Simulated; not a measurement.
# Lu2Si2O7Tl3Br3, r2SCAN: a self-consistent calculation at fixed positions

Program: an electronic-structure code (development build), plane waves with its own PAW datasets. The cell is a stack of two films. It was generated, and needn't be a real material.

## Input

Lengths are in Å, energies in eV and positions fractional. Keys for the starting density, mixing and convergence are left out.

```yaml
crystal:
  lattice:
    - [5.550251, -0.212505, 0.042194]
    - [0.459325, -4.522307, 0.010244]
    - [0.109688, -0.0269, 15.120183]
  atoms:
    - { symbol: Lu, position: [0.943353, 0.376647, 0.056258] }
    - { symbol: Lu, position: [0.192009, 0.455089, 0.316528] }
    - { symbol: Si, position: [0.72451, 0.035603, 0.273325] }
    - { symbol: Si, position: [0.39042, 0.769117, 0.106464] }
    - { symbol: O, position: [0.519362, 0.874371, 0.194542] }
    - { symbol: O, position: [0.772186, 0.781772, 0.331633] }
    - { symbol: O, position: [0.289139, 0.006826, 0.039499] }
    - { symbol: O, position: [0.905771, 0.243281, 0.225243] }
    - { symbol: O, position: [0.550076, 0.584137, 0.054794] }
    - { symbol: O, position: [0.189956, 0.62561, 0.15033] }
    - { symbol: O, position: [0.521816, 0.259633, 0.347368] }
    - { symbol: Tl, position: [0.278853, 0.966113, 0.519825] }
    - { symbol: Tl, position: [0.76021, 0.952758, 0.687353] }
    - { symbol: Tl, position: [0.287986, 0.990654, 0.862372] }
    - { symbol: Br, position: [0.795922, 0.48028, 0.522603] }
    - { symbol: Br, position: [0.25889, 0.484123, 0.702091] }
    - { symbol: Br, position: [0.783102, 0.489101, 0.875102] }
kpoints:
  mp_grid: { grid: [4, 4, 2], shift: [0.5, 0.0, 0.0] }
magnetization:
  spin_polarized: false
scf:
  occupations: { method: fermi_dirac }
  lower_state_search: "off"
hamiltonian:
  pseudopotentials: { kind: paw }
  xc: r2scan
basis:
  ecutwfc: 500
```

## Result

- Free energy: -77512.9250 eV per cell, -4559.5838 eV per atom (its zero depends on the PAW datasets)
- Energy extrapolated to zero smearing: -77512.9247 eV per cell
- Valence electrons: 160
- k-points at the start of the run: 16
- Spin: not polarised

Electrons near each atom are the smooth valence density's integral over a sphere (radii in Å: Lu 1.40, Si 1.40, O 0.95, Tl 1.40, Br 1.40). The spheres may overlap, only waves up to 11 Å⁻¹ are summed, and the values aren't ionic charges.

| Atom | Electrons |
|---|---|
| Lu 1 | 22.58 |
| Lu 2 | 22.78 |
| Si 3 | 6.79 |
| Si 4 | 9.83 |
| O 5 | 5.86 |
| O 6 | 5.92 |
| O 7 | 5.88 |
| O 8 | 5.78 |
| O 9 | 6.08 |
| O 10 | 5.92 |
| O 11 | 5.78 |
| Tl 12 | 11.09 |
| Tl 13 | 11.12 |
| Tl 14 | 11.13 |
| Br 15 | 6.03 |
| Br 16 | 6.06 |
| Br 17 | 6.08 |

Long-wave Fourier components of the smooth valence density, as its integral over the cell times exp(-iG·r), in electrons:

| h k l | d, Å | Re | Im |
|---|---|---|---|
| 0 0 1 | 15.119 | 13.9 | -31.8 |
| 0 0 2 | 7.559 | -5.48 | -5.88 |
| 1 0 0 | 5.500 | 13.6 | -15.2 |
| 1 0 1 | 5.193 | 0.16 | -4.15 |
| 1 0 -1 | 5.145 | 19.7 | 11.8 |
| 0 0 3 | 5.040 | 22.6 | -8.00 |
| 0 1 0 | 4.501 | -17.1 | -9.72 |
| 1 0 2 | 4.478 | 18.4 | -5.40 |
| 1 0 -2 | 4.417 | -9.01 | 9.40 |
| 0 1 1 | 4.317 | -18.9 | 21.5 |
| 0 1 -1 | 4.311 | -0.76 | -33.5 |
| 0 1 2 | 3.872 | 4.63 | -6.75 |
| 0 1 -2 | 3.863 | -5.08 | -1.96 |
| 0 0 4 | 3.780 | -0.50 | -42.3 |

This state isn't known to be the ground state.
